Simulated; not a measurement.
# CH4, RPBE: a self-consistent calculation at fixed positions

Program: an electronic-structure code (development build), plane waves with its own PAW datasets. The system is an isolated atom, molecule or cluster in a periodic box.

## Input

Lengths are in Å, energies in eV and positions fractional. Keys for the starting density, mixing and convergence are left out.

```yaml
crystal:
  lattice:
    - [12.845253, 0.0, 0.0]
    - [0.0, 13.027633, 0.0]
    - [0.0, 0.0, 12.723792]
  atoms:
    - { symbol: C, position: [0.496068695, 0.508482532, 0.507687293] }
    - { symbol: H, position: [0.46051173, 0.572714479, 0.562511006] }
    - { symbol: H, position: [0.43335223, 0.496800683, 0.437488994] }
    - { symbol: H, position: [0.501737897, 0.427285521, 0.545768325] }
    - { symbol: H, position: [0.56664777, 0.51938158, 0.484448658] }
kpoints:
  mp_grid: { grid: [1, 1, 1], shift: [0.0, 0.0, 0.0] }
magnetization:
  spin_polarized: false
scf:
  occupations: { method: gaussian, width: 0.0108 }
  lower_state_search: "off"
hamiltonian:
  pseudopotentials: { kind: paw }
  xc: rpbe
basis:
  ecutwfc: 420
```

## Result

- Free energy: -316.8459 eV per cell, -63.3692 eV per atom (its zero depends on the PAW datasets)
- Energy extrapolated to zero smearing: -316.8459 eV per cell
- Valence electrons: 8
- k-points at the start of the run: 1
- Spin: not polarised

Electrons near each atom are the smooth valence density's integral over a sphere (radii in Å: C 1.06, H 0.66). The spheres may overlap, only waves up to 11 Å⁻¹ are summed, and the values aren't ionic charges.

| Atom | Electrons |
|---|---|
| C 1 | 4.45 |
| H 2 | 0.77 |
| H 3 | 0.75 |
| H 4 | 0.79 |
| H 5 | 1.05 |

Long-wave Fourier components of the smooth valence density, as its integral over the cell times exp(-iG·r), in electrons:

| h k l | d, Å | Re | Im |
|---|---|---|---|
| 0 1 0 | 13.028 | -7.58 | 0.31 |
| 1 0 0 | 12.845 | -7.59 | -0.33 |
| 0 0 1 | 12.724 | -7.58 | 0.37 |
| 1 1 0 | 9.147 | 7.25 | 0.02 |
| 1 -1 0 | 9.147 | 7.15 | 0.58 |
| 0 1 1 | 9.103 | 7.16 | -0.59 |
| 0 1 -1 | 9.103 | 7.24 | 0.02 |
| 1 0 1 | 9.040 | 7.18 | -0.10 |
| 1 0 -1 | 9.040 | 7.22 | 0.67 |
| 1 1 1 | 7.427 | -6.82 | 0.36 |
| 1 1 -1 | 7.427 | -6.94 | -0.35 |
| 1 -1 1 | 7.427 | -6.80 | -0.24 |
| 1 -1 -1 | 7.427 | -6.78 | -0.80 |
| 0 2 0 | 6.514 | 6.48 | -0.56 |

This state isn't known to be the ground state.
